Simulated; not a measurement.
# Ge6ZrCo6, r2SCAN: a self-consistent calculation at fixed positions

Program: an electronic-structure code (development build), plane waves with its own PAW datasets. The cell is disordered. It was generated, and needn't be a real material.

## Input

Lengths are in Å, energies in eV and positions fractional. Keys for the starting density, mixing and convergence are left out.

```yaml
crystal:
  lattice:
    - [6.275579, 0.1139, -1.170698]
    - [0.598071, 6.697229, -0.585239]
    - [-0.638256, 0.10071, 4.373836]
  atoms:
    - { symbol: Ge, position: [0.341888, 0.933748, 0.746317] }
    - { symbol: Ge, position: [0.821035, 0.492651, 0.158333] }
    - { symbol: Ge, position: [0.932477, 0.076902, 0.604042] }
    - { symbol: Ge, position: [0.018475, 0.740126, 0.707392] }
    - { symbol: Zr, position: [0.23218, 0.643391, 0.301777] }
    - { symbol: Co, position: [0.603939, 0.805368, 0.211311] }
    - { symbol: Co, position: [0.089136, 0.229289, 0.109305] }
    - { symbol: Co, position: [0.897879, 0.938773, 0.089035] }
    - { symbol: Co, position: [0.609164, 0.208705, 0.02848] }
    - { symbol: Co, position: [0.666625, 0.708752, 0.726492] }
    - { symbol: Co, position: [0.224251, 0.274684, 0.674963] }
    - { symbol: Ge, position: [0.441047, 0.53227, 0.893297] }
    - { symbol: Ge, position: [0.548504, 0.106969, 0.489053] }
kpoints:
  mp_grid: { grid: [3, 3, 4], shift: [0.5, 0.0, 0.5] }
magnetization:
  spin_polarized: false
scf:
  occupations: { method: fermi_dirac, width: 0.0245 }
  lower_state_search: "off"
hamiltonian:
  pseudopotentials: { kind: paw }
  xc: r2scan
basis:
  ecutwfc: 500
```

## Result

- Free energy: -60794.7494 eV per cell, -4676.5192 eV per atom (its zero depends on the PAW datasets)
- Energy extrapolated to zero smearing: -60794.7365 eV per cell
- Valence electrons: 198
- k-points at the start of the run: 18
- Spin: not polarised

Electrons near each atom are the smooth valence density's integral over a sphere (radii in Å: Ge 1.40, Zr 1.40, Co 1.39). The spheres may overlap, only waves up to 11 Å⁻¹ are summed, and the values aren't ionic charges.

| Atom | Electrons |
|---|---|
| Ge 1 | 13.44 |
| Ge 2 | 13.32 |
| Ge 3 | 13.54 |
| Ge 4 | 13.53 |
| Zr 5 | 10.37 |
| Co 6 | 17.23 |
| Co 7 | 16.74 |
| Co 8 | 17.11 |
| Co 9 | 17.04 |
| Co 10 | 17.29 |
| Co 11 | 17.04 |
| Ge 12 | 13.66 |
| Ge 13 | 13.35 |

Long-wave Fourier components of the smooth valence density, as its integral over the cell times exp(-iG·r), in electrons:

| h k l | d, Å | Re | Im |
|---|---|---|---|
| 0 1 0 | 6.695 | 20.3 | 3.44 |
| 1 0 0 | 6.011 | -4.19 | 12.6 |
| 1 1 0 | 4.718 | -13.2 | 0.55 |
| 1 -1 0 | 4.262 | 25.8 | 16.5 |
| 0 0 1 | 4.181 | 21.4 | 11.9 |
| 1 0 -1 | 4.094 | -22.3 | 21.1 |
| 1 1 -1 | 3.674 | 14.1 | -3.22 |
| 0 1 -1 | 3.611 | -4.99 | -7.10 |
| 0 1 1 | 3.485 | -15.1 | -2.38 |
| 0 2 0 | 3.347 | -26.5 | -16.4 |
| 1 -1 -1 | 3.336 | -3.22 | -16.6 |
| 1 2 0 | 3.060 | 7.59 | 13.4 |
| 1 0 1 | 3.014 | 19.5 | 8.57 |
| 2 0 0 | 3.006 | 11.9 | -17.7 |

This state isn't known to be the ground state.
